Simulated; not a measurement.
# N4B2Yb6, a composed functional: a self-consistent calculation at fixed positions

Program: an electronic-structure code (development build), plane waves with its own PAW datasets. The cell is a known structure type with other elements put in, then strained and with its atoms displaced. It was generated, and needn't be a real material.

## Input

Lengths are in Å, energies in eV and positions fractional. Keys for the starting density, mixing and convergence are left out.

```yaml
crystal:
  lattice:
    - [5.752232, -0.094706, 0.097168]
    - [-0.094706, 5.374021, 0.108372]
    - [0.110052, 0.122741, 6.306955]
  atoms:
    - { symbol: "N", position: [0.214868, 0.210063, 0.000869] }
    - { symbol: "N", position: [0.302631, 0.723749, 0.493475] }
    - { symbol: "N", position: [0.792311, 0.782454, 0.024472] }
    - { symbol: "N", position: [0.698243, 0.292898, 0.492589] }
    - { symbol: B, position: [0.009638, 0.003266, 0.98268] }
    - { symbol: B, position: [0.512526, 0.532635, 0.502008] }
    - { symbol: Yb, position: [0.993838, 0.004062, 0.507827] }
    - { symbol: Yb, position: [0.485927, 0.496195, 0.011841] }
    - { symbol: Yb, position: [0.986728, 0.48381, 0.262803] }
    - { symbol: Yb, position: [0.019798, 0.487288, 0.746489] }
    - { symbol: Yb, position: [0.526743, 0.02443, 0.258855] }
    - { symbol: Yb, position: [0.503815, 0.011914, 0.753992] }
kpoints:
  mp_grid: { grid: [3, 4, 3], shift: [0.5, 0.0, 0.0] }
magnetization:
  spin_polarized: false
scf:
  occupations: { method: cold, width: 0.0441 }
  lower_state_search: standard
hamiltonian:
  pseudopotentials: { kind: paw }
  xc: { exchange: r2scan, correlation: pbe }
basis:
  ecutwfc: 500
```

## Result

- Free energy: -84678.6722 eV per cell, -7056.5560 eV per atom (its zero depends on the PAW datasets)
- Energy extrapolated to zero smearing: -84678.6713 eV per cell
- Valence electrons: 170
- k-points at the start of the run: 19
- Spin: not polarised

Electrons near each atom are the smooth valence density's integral over a sphere (radii in Å: N 1.02, B 1.15, Yb 1.40). The spheres may overlap, only waves up to 11 Å⁻¹ are summed, and the values aren't ionic charges.

| Atom | Electrons |
|---|---|
| N 1 | 4.95 |
| N 2 | 4.88 |
| N 3 | 4.81 |
| N 4 | 4.92 |
| B 5 | 2.85 |
| B 6 | 2.82 |
| Yb 7 | 22.29 |
| Yb 8 | 22.37 |
| Yb 9 | 22.20 |
| Yb 10 | 22.14 |
| Yb 11 | 22.23 |
| Yb 12 | 22.15 |

Long-wave Fourier components of the smooth valence density, as its integral over the cell times exp(-iG·r), in electrons:

| h k l | d, Å | Re | Im |
|---|---|---|---|
| 0 0 1 | 6.300 | -2.94 | -1.22 |
| 1 0 0 | 5.747 | -0.60 | 2.21 |
| 0 1 0 | 5.369 | 0.01 | -9.00 |
| 1 0 1 | 4.323 | -24.3 | -0.82 |
| 1 0 -1 | 4.173 | -38.6 | -5.31 |
| 0 1 1 | 4.170 | -31.0 | 2.43 |
| 0 1 -1 | 4.007 | -27.9 | -2.84 |
| 1 -1 0 | 3.994 | -32.7 | 5.40 |
| 1 1 0 | 3.856 | -31.9 | 6.36 |
| 1 -1 -1 | 3.381 | 18.2 | -0.29 |
| 1 1 1 | 3.369 | -11.5 | 1.41 |
| 1 -1 1 | 3.365 | 13.9 | -0.61 |
| 1 1 -1 | 3.214 | -11.6 | 3.40 |
| 0 0 2 | 3.150 | -16.6 | 0.32 |

This state isn't known to be the ground state.
